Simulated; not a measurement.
# C8Cl16Br, PBE: a self-consistent calculation at fixed positions

Program: an electronic-structure code (development build), plane waves with its own PAW datasets. The cell is a crystal's, with a point defect. It was generated, and needn't be a real material.

## Input

Lengths are in Å, energies in eV and positions fractional. Keys for the starting density, mixing and convergence are left out.

```yaml
crystal:
  lattice:
    - [3.515174, 6.008721, 0.066306]
    - [-3.6922, 6.110928, 0.050448]
    - [0.025368, 0.107834, 11.036262]
  atoms:
    - { symbol: C, position: [0.989262, 0.0033, 0.004571] }
    - { symbol: C, position: [0.996473, 0.003858, 0.50298] }
    - { symbol: C, position: [0.991439, 0.499199, 0.995869] }
    - { symbol: C, position: [0.989783, 0.506628, 0.502884] }
    - { symbol: C, position: [0.488105, 0.002603, 0.994428] }
    - { symbol: C, position: [0.495274, 0.99747, 0.504529] }
    - { symbol: C, position: [0.504236, 0.481134, 0.006966] }
    - { symbol: C, position: [0.499844, 0.50482, 0.498254] }
    - { symbol: Cl, position: [0.163849, 0.163496, 0.118017] }
    - { symbol: Cl, position: [0.161916, 0.170106, 0.618854] }
    - { symbol: Cl, position: [0.175895, 0.671294, 0.114474] }
    - { symbol: Cl, position: [0.173695, 0.662475, 0.622067] }
    - { symbol: Cl, position: [0.667934, 0.155935, 0.115833] }
    - { symbol: Cl, position: [0.665898, 0.168145, 0.620252] }
    - { symbol: Cl, position: [0.666388, 0.66312, 0.112955] }
    - { symbol: Cl, position: [0.67265, 0.67126, 0.621966] }
    - { symbol: Cl, position: [0.33545, 0.329029, 0.380184] }
    - { symbol: Cl, position: [0.338769, 0.322688, 0.877461] }
    - { symbol: Cl, position: [0.355348, 0.82408, 0.37675] }
    - { symbol: Cl, position: [0.32751, 0.836483, 0.885558] }
    - { symbol: Cl, position: [0.829001, 0.334132, 0.378181] }
    - { symbol: Cl, position: [0.839007, 0.319879, 0.876042] }
    - { symbol: Cl, position: [0.816831, 0.830835, 0.37484] }
    - { symbol: Cl, position: [0.840361, 0.827697, 0.880411] }
    - { symbol: Br, position: [0.989947, 0.493325, 0.223472] }
kpoints:
  mp_grid: { grid: [3, 3, 2], shift: [0.0, 0.5, 0.5] }
magnetization:
  spin_polarized: false
scf:
  occupations: { method: fermi_dirac }
  lower_state_search: "off"
hamiltonian:
  pseudopotentials: { kind: paw }
  xc: pbe
basis:
  ecutwfc: 420
```

## Result

- Free energy: -22022.7176 eV per cell, -880.9087 eV per atom (its zero depends on the PAW datasets)
- Energy extrapolated to zero smearing: -22022.5951 eV per cell
- Valence electrons: 151
- k-points at the start of the run: 9
- Spin: not polarised

Electrons near each atom are the smooth valence density's integral over a sphere (radii in Å: C 1.06, Cl 1.28, Br 1.40). The spheres may overlap, only waves up to 11 Å⁻¹ are summed, and the values aren't ionic charges.

| Atom | Electrons |
|---|---|
| C 1 | 2.97 |
| C 2 | 2.89 |
| C 3 | 2.96 |
| C 4 | 2.91 |
| C 5 | 2.96 |
| C 6 | 2.93 |
| C 7 | 2.94 |
| C 8 | 2.92 |
| Cl 9 | 6.15 |
| Cl 10 | 6.02 |
| Cl 11 | 6.12 |
| Cl 12 | 6.01 |
| Cl 13 | 6.06 |
| Cl 14 | 6.02 |
| Cl 15 | 6.15 |
| Cl 16 | 6.03 |
| Cl 17 | 6.05 |
| Cl 18 | 6.03 |
| Cl 19 | 6.04 |
| Cl 20 | 6.04 |
| Cl 21 | 6.08 |
| Cl 22 | 6.03 |
| Cl 23 | 6.06 |
| Cl 24 | 6.03 |
| Br 25 | 6.21 |

Long-wave Fourier components of the smooth valence density, as the integral over the cell of the density times exp(-iG·r), in electrons:

| h k l | d, Å | Re | Im |
|---|---|---|---|
| 0 0 1 | 11.035 | 1.97 | -5.79 |
| 0 1 0 | 6.273 | -4.70 | -0.56 |
| 1 0 0 | 6.115 | 4.36 | 1.30 |
| 1 1 0 | 6.057 | -5.90 | -1.42 |
| 0 0 2 | 5.517 | 26.7 | -1.84 |
| 0 1 1 | 5.467 | 0.90 | 4.95 |
| 0 1 -1 | 5.439 | -0.16 | -5.36 |
| 1 0 1 | 5.381 | 2.61 | -4.31 |
| 1 1 1 | 5.354 | -0.92 | 5.27 |
| 1 0 -1 | 5.317 | 1.09 | 2.88 |
| 1 1 -1 | 5.267 | 1.76 | -4.40 |
| 0 1 2 | 4.155 | 4.42 | 1.64 |
| 0 1 -2 | 4.131 | 3.94 | -1.08 |
| 1 0 2 | 4.125 | -4.81 | -2.54 |

This state isn't known to be the ground state.
